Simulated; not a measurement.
# Na2Sb2F6, PBE: a self-consistent calculation at fixed positions

Program: an electronic-structure code (development build), plane waves with its own PAW datasets. The cell is a known structure type with other elements put in, then strained and with its atoms displaced. It was generated, and needn't be a real material.

## Input

Lengths are in Å, energies in eV and positions fractional. Keys for the starting density, mixing and convergence are left out.

```yaml
crystal:
  lattice:
    - [2.915081, 4.836014, 0.069707]
    - [-2.654618, 4.685635, -0.004189]
    - [-0.01279, -3.135983, 5.347662]
  atoms:
    - { symbol: Na, position: [0.635367, 0.573714, 0.835642] }
    - { symbol: Na, position: [0.351897, 0.38263, 0.07853] }
    - { symbol: Sb, position: [0.833863, 0.845984, 0.509361] }
    - { symbol: Sb, position: [0.140647, 0.170012, 0.474833] }
    - { symbol: F, position: [0.79505, 0.03959, 0.26994] }
    - { symbol: F, position: [0.475651, 0.812659, 0.286323] }
    - { symbol: F, position: [0.035994, 0.392256, 0.266926] }
    - { symbol: F, position: [0.179284, 0.95009, 0.68949] }
    - { symbol: F, position: [0.640879, 0.124945, 0.701836] }
    - { symbol: F, position: [0.959782, 0.568229, 0.670685] }
kpoints:
  mp_grid: { grid: [4, 4, 4], shift: [0.5, 0.5, 0.0] }
magnetization:
  spin_polarized: false
scf:
  occupations: { method: fermi_dirac }
  lower_state_search: "off"
hamiltonian:
  pseudopotentials: { kind: paw }
  xc: pbe
basis:
  ecutwfc: 420
```

## Result

- Free energy: -20783.2016 eV per cell, -2078.3202 eV per atom (its zero depends on the PAW datasets)
- Energy extrapolated to zero smearing: -20783.1606 eV per cell
- Valence electrons: 90
- k-points at the start of the run: 32
- Spin: not polarised

Electrons near each atom are the smooth valence density's integral over a sphere (radii in Å: Na 1.40, Sb 1.40, F 0.96). The spheres may overlap, only waves up to 11 Å⁻¹ are summed, and the values aren't ionic charges.

| Atom | Electrons |
|---|---|
| Na 1 | 8.34 |
| Na 2 | 8.28 |
| Sb 3 | 14.86 |
| Sb 4 | 13.88 |
| F 5 | 6.79 |
| F 6 | 6.81 |
| F 7 | 6.86 |
| F 8 | 6.84 |
| F 9 | 6.98 |
| F 10 | 6.93 |

Long-wave Fourier components of the smooth valence density, as its integral over the cell times exp(-iG·r), in electrons:

| h k l | d, Å | Re | Im |
|---|---|---|---|
| 0 0 1 | 5.368 | -23.6 | 0.41 |
| 1 0 0 | 4.744 | 10.1 | 4.94 |
| 1 1 -1 | 4.545 | 9.44 | -2.13 |
| 0 1 0 | 4.485 | 7.84 | -1.91 |
| 1 0 -1 | 4.142 | -14.3 | -3.06 |
| 1 1 0 | 4.118 | -12.5 | -0.61 |
| 0 1 -1 | 4.082 | -14.3 | -1.15 |
| 1 0 1 | 3.162 | -24.0 | -4.10 |
| 1 1 -2 | 3.053 | -22.6 | 5.22 |
| 0 1 1 | 3.031 | -23.9 | -5.35 |
| 2 1 -1 | 2.821 | 19.6 | 3.76 |
| 1 -1 0 | 2.781 | 14.5 | 6.59 |
| 1 2 -1 | 2.692 | 14.8 | -1.33 |
| 0 0 2 | 2.684 | -9.21 | -4.27 |

This state isn't known to be the ground state.
